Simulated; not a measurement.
# As8Ce4Cu4, r2SCAN: a self-consistent calculation at fixed positions

Program: an electronic-structure code (development build), plane waves with its own PAW datasets. The cell is a known structure type with other elements put in, at an estimated volume. It was generated, and needn't be a real material.

## Input

Lengths are in Å, energies in eV and positions fractional. Keys for the starting density, mixing and convergence are left out.

```yaml
crystal:
  lattice:
    - [20.64396688, 0.0, 0.0]
    - [0.0, 3.93482447, 0.0]
    - [0.0, 0.0, 3.9950726]
  atoms:
    - { symbol: As, position: [0.00161, 0.25, 0.2016] }
    - { symbol: As, position: [0.49839, 0.75, 0.7016] }
    - { symbol: As, position: [0.50161, 0.25, 0.2984] }
    - { symbol: As, position: [0.99839, 0.75, 0.7984] }
    - { symbol: Ce, position: [0.11571, 0.25, 0.7253] }
    - { symbol: Ce, position: [0.38429, 0.75, 0.2253] }
    - { symbol: Ce, position: [0.61571, 0.25, 0.7747] }
    - { symbol: Ce, position: [0.88429, 0.75, 0.2747] }
    - { symbol: Cu, position: [0.25021, 0.25, 0.2244] }
    - { symbol: Cu, position: [0.24979, 0.75, 0.7244] }
    - { symbol: Cu, position: [0.75021, 0.25, 0.2756] }
    - { symbol: Cu, position: [0.74979, 0.75, 0.7756] }
    - { symbol: As, position: [0.33884, 0.25, 0.7247] }
    - { symbol: As, position: [0.16116, 0.75, 0.2247] }
    - { symbol: As, position: [0.83884, 0.25, 0.7753] }
    - { symbol: As, position: [0.66116, 0.75, 0.2753] }
kpoints:
  mp_grid: { grid: [1, 5, 5], shift: [0.0, 0.0, 0.0] }
magnetization:
  spin_polarized: false
scf:
  occupations: { method: gaussian, width: 0.1908 }
  lower_state_search: standard
hamiltonian:
  pseudopotentials: { kind: paw }
  xc: r2scan
basis:
  ecutwfc: 500
```

## Result

- Free energy: -91813.8318 eV per cell, -5738.3645 eV per atom (its zero depends on the PAW datasets)
- Energy extrapolated to zero smearing: -91813.6352 eV per cell
- Valence electrons: 244
- k-points at the start of the run: 9
- Spin: not polarised

Electrons near each atom are the smooth valence density's integral over a sphere (radii in Å: As 1.40, Ce 1.40, Cu 1.40). The spheres may overlap, only waves up to 11 Å⁻¹ are summed, and the values aren't ionic charges.

| Atom | Electrons |
|---|---|
| As 1 | 14.14 |
| As 2 | 14.14 |
| As 3 | 14.14 |
| As 4 | 14.14 |
| Ce 5 | 9.32 |
| Ce 6 | 9.32 |
| Ce 7 | 9.32 |
| Ce 8 | 9.32 |
| Cu 9 | 18.36 |
| Cu 10 | 18.36 |
| Cu 11 | 18.36 |
| Cu 12 | 18.36 |
| As 13 | 14.25 |
| As 14 | 14.25 |
| As 15 | 14.25 |
| As 16 | 14.25 |

Long-wave Fourier components of the smooth valence density, as its integral over the cell times exp(-iG·r), in electrons:

| h k l | d, Å | Re | Im |
|---|---|---|---|
| 2 0 0 | 10.322 | -36.6 | 0.00 |
| 4 0 0 | 5.161 | 55.9 | 0.00 |
| 1 0 1 | 3.922 | 14.8 | 0.00 |
| 1 0 -1 | 3.922 | 14.8 | 0.00 |
| 2 0 1 | 3.726 | -17.1 | 0.00 |
| 2 0 -1 | 3.726 | 17.1 | 0.00 |
| 2 1 0 | 3.677 | 16.0 | 0.00 |
| 2 -1 0 | 3.677 | -16.0 | 0.00 |
| 3 0 1 | 3.455 | 8.14 | 0.00 |
| 3 0 -1 | 3.455 | 8.14 | 0.00 |
| 6 0 0 | 3.441 | 17.0 | 0.00 |
| 4 0 1 | 3.159 | 35.2 | 0.00 |
| 4 0 -1 | 3.159 | -35.2 | 0.00 |
| 4 1 0 | 3.129 | -39.3 | 0.00 |

This state isn't known to be the ground state.
